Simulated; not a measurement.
# Yb2Cs2Se6Zn2, PBE: a self-consistent calculation at fixed positions

Program: an electronic-structure code (development build), plane waves with its own PAW datasets. The cell is strained, with displaced atoms. It was generated, and needn't be a real material.

## Input

Lengths are in Å, energies in eV and positions fractional. Keys for the starting density, mixing and convergence are left out.

```yaml
crystal:
  lattice:
    - [3.921615, 0.001095, -0.045845]
    - [1.958691, -7.648031, -0.069422]
    - [0.121274, -0.063664, -10.677647]
  atoms:
    - { symbol: Yb, position: [0.990729, 0.02282, 0.015332] }
    - { symbol: Yb, position: [0.997966, 0.024867, 0.487134] }
    - { symbol: Cs, position: [0.778777, 0.472028, 0.774374] }
    - { symbol: Cs, position: [0.104464, 0.48173, 0.231732] }
    - { symbol: Se, position: [0.416332, 0.284654, 0.96893] }
    - { symbol: Se, position: [0.628793, 0.77125, 0.449217] }
    - { symbol: Se, position: [0.65015, 0.730921, 0.066194] }
    - { symbol: Se, position: [0.338766, 0.209134, 0.544779] }
    - { symbol: Se, position: [0.044035, 0.849144, 0.759729] }
    - { symbol: Se, position: [0.967886, 0.067951, 0.255609] }
    - { symbol: Zn, position: [0.493118, 0.093353, 0.741059] }
    - { symbol: Zn, position: [0.592788, 0.935019, 0.246603] }
kpoints:
  mp_grid: { grid: [5, 3, 2], shift: [0.5, 0.5, 0.0] }
magnetization:
  spin_polarized: false
scf:
  occupations: { method: fermi_dirac }
  lower_state_search: "off"
hamiltonian:
  pseudopotentials: { kind: paw }
  xc: pbe
basis:
  ecutwfc: 420
```

## Result

- Free energy: -78393.6053 eV per cell, -6532.8004 eV per atom (its zero depends on the PAW datasets)
- Energy extrapolated to zero smearing: -78393.4057 eV per cell
- Valence electrons: 186
- k-points at the start of the run: 16
- Spin: not polarised

Electrons near each atom are the smooth valence density's integral over a sphere (radii in Å: Yb 1.40, Cs 1.40, Se 1.40, Zn 1.40). The spheres may overlap, only waves up to 11 Å⁻¹ are summed, and the values aren't ionic charges.

| Atom | Electrons |
|---|---|
| Yb 1 | 22.07 |
| Yb 2 | 22.43 |
| Cs 3 | 6.73 |
| Cs 4 | 6.74 |
| Se 5 | 15.08 |
| Se 6 | 15.04 |
| Se 7 | 15.06 |
| Se 8 | 15.40 |
| Se 9 | 14.94 |
| Se 10 | 15.69 |
| Zn 11 | 11.20 |
| Zn 12 | 11.94 |

Long-wave Fourier components of the smooth valence density, as its integral over the cell times exp(-iG·r), in electrons:

| h k l | d, Å | Re | Im |
|---|---|---|---|
| 0 0 1 | 10.675 | 1.92 | -7.94 |
| 0 1 0 | 7.648 | 72.1 | -3.82 |
| 0 1 1 | 6.253 | -2.74 | -8.37 |
| 0 1 -1 | 6.182 | -21.4 | 9.23 |
| 0 0 2 | 5.338 | 26.1 | -3.27 |
| 0 1 2 | 4.402 | 10.3 | -12.6 |
| 0 1 -2 | 4.352 | 12.8 | -10.2 |
| 0 2 0 | 3.824 | 11.7 | -8.31 |
| 1 0 0 | 3.799 | 14.9 | 9.10 |
| 1 1 0 | 3.797 | 2.59 | 4.91 |
| 0 2 1 | 3.614 | -6.38 | -6.88 |
| 1 1 1 | 3.607 | -7.59 | 10.0 |
| 1 0 1 | 3.601 | 14.0 | -0.20 |
| 0 2 -1 | 3.586 | 6.55 | 21.9 |

This state isn't known to be the ground state.
